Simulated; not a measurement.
# O4Au2Ni2, PBEsol +U: a self-consistent calculation at fixed positions

Program: an electronic-structure code (development build), plane waves with its own PAW datasets. The cell is a known structure type with other elements put in, at an estimated volume. It was generated, and needn't be a real material.

## Input

Lengths are in Å, energies in eV and positions fractional. Keys for the starting density, mixing and convergence are left out.

```yaml
crystal:
  lattice:
    - [2.833282, 0.0, 0.0]
    - [-1.416641, 2.453696, 0.0]
    - [0.0, 0.0, 12.132993]
  atoms:
    - { symbol: O, position: [0.3333, 0.6667, 0.075] }
    - { symbol: O, position: [0.6666, 0.3333, 0.575] }
    - { symbol: O, position: [0.3333, 0.6667, 0.425] }
    - { symbol: O, position: [0.6667, 0.3334, 0.925] }
    - { symbol: Au, position: [0.3333, 0.6667, 0.25] }
    - { symbol: Au, position: [0.6666, 0.3333, 0.75] }
    - { symbol: Ni, position: [0.0, 0.0, 0.0], spin: -3.0 }
    - { symbol: Ni, position: [0.0, 0.0, 0.5], spin: -3.0 }
kpoints:
  mp_grid: { grid: [7, 7, 2], shift: [0.0, 0.0, 0.5] }
magnetization:
  spin_polarized: true
scf:
  occupations: { method: fermi_dirac, width: 0.0285 }
  lower_state_search: "off"
hamiltonian:
  pseudopotentials: { kind: paw }
  xc: pbesol
  hubbard:
    projectors: all-electron-ortho-atomic
    sites: [{ species: Ni, l: d, u_eff: 3.78 }]
    double_counting: amf
basis:
  ecutwfc: 420
```

## Result

- Free energy: -39863.4137 eV per cell, -4982.9267 eV per atom (its zero depends on the PAW datasets)
- Valence electrons: 98
- Spin: collinear
- Total spin moment of the cell: about -2.0 μB

Electrons near each atom are the smooth valence density's integral over a sphere (radii in Å: O 0.95, Au 1.40, Ni 1.38). The spheres may overlap, only waves up to 11 Å⁻¹ are summed, and the values aren't ionic charges. The spin moments are the program's own, from other spheres that don't overlap.

| Atom | Electrons | Spin moment, μB |
|---|---|---|
| O 1 | 5.74 | -0.01 |
| O 2 | 5.74 | -0.01 |
| O 3 | 5.74 | -0.01 |
| O 4 | 5.74 | -0.01 |
| Au 5 | 17.93 | 0.04 |
| Au 6 | 17.93 | 0.04 |
| Ni 7 | 19.18 | -0.93 |
| Ni 8 | 19.18 | -0.93 |

Long-wave Fourier components of the smooth valence density, as its integral over the cell times exp(-iG·r), in electrons:

| h k l | d, Å | Re | Im |
|---|---|---|---|
| 0 0 2 | 6.066 | 12.8 | 0.00 |
| 0 0 4 | 3.033 | 45.2 | 0.00 |
| 0 1 0 | 2.454 | 7.20 | 0.00 |
| 1 0 0 | 2.454 | 7.20 | 0.00 |
| 1 -1 0 | 2.454 | 7.20 | -0.01 |
| 0 1 1 | 2.405 | 21.7 | 0.00 |
| 0 1 -1 | 2.405 | -21.7 | 0.00 |
| 1 0 1 | 2.405 | -21.7 | 0.00 |
| 1 0 -1 | 2.405 | 21.7 | 0.01 |
| 1 -1 1 | 2.405 | 21.7 | 0.01 |
| 1 -1 -1 | 2.405 | -21.7 | -0.01 |
| 0 1 2 | 2.275 | 27.4 | 0.00 |
| 0 1 -2 | 2.275 | 27.4 | 0.00 |
| 1 0 2 | 2.275 | 27.4 | 0.00 |

This state isn't known to be the ground state.
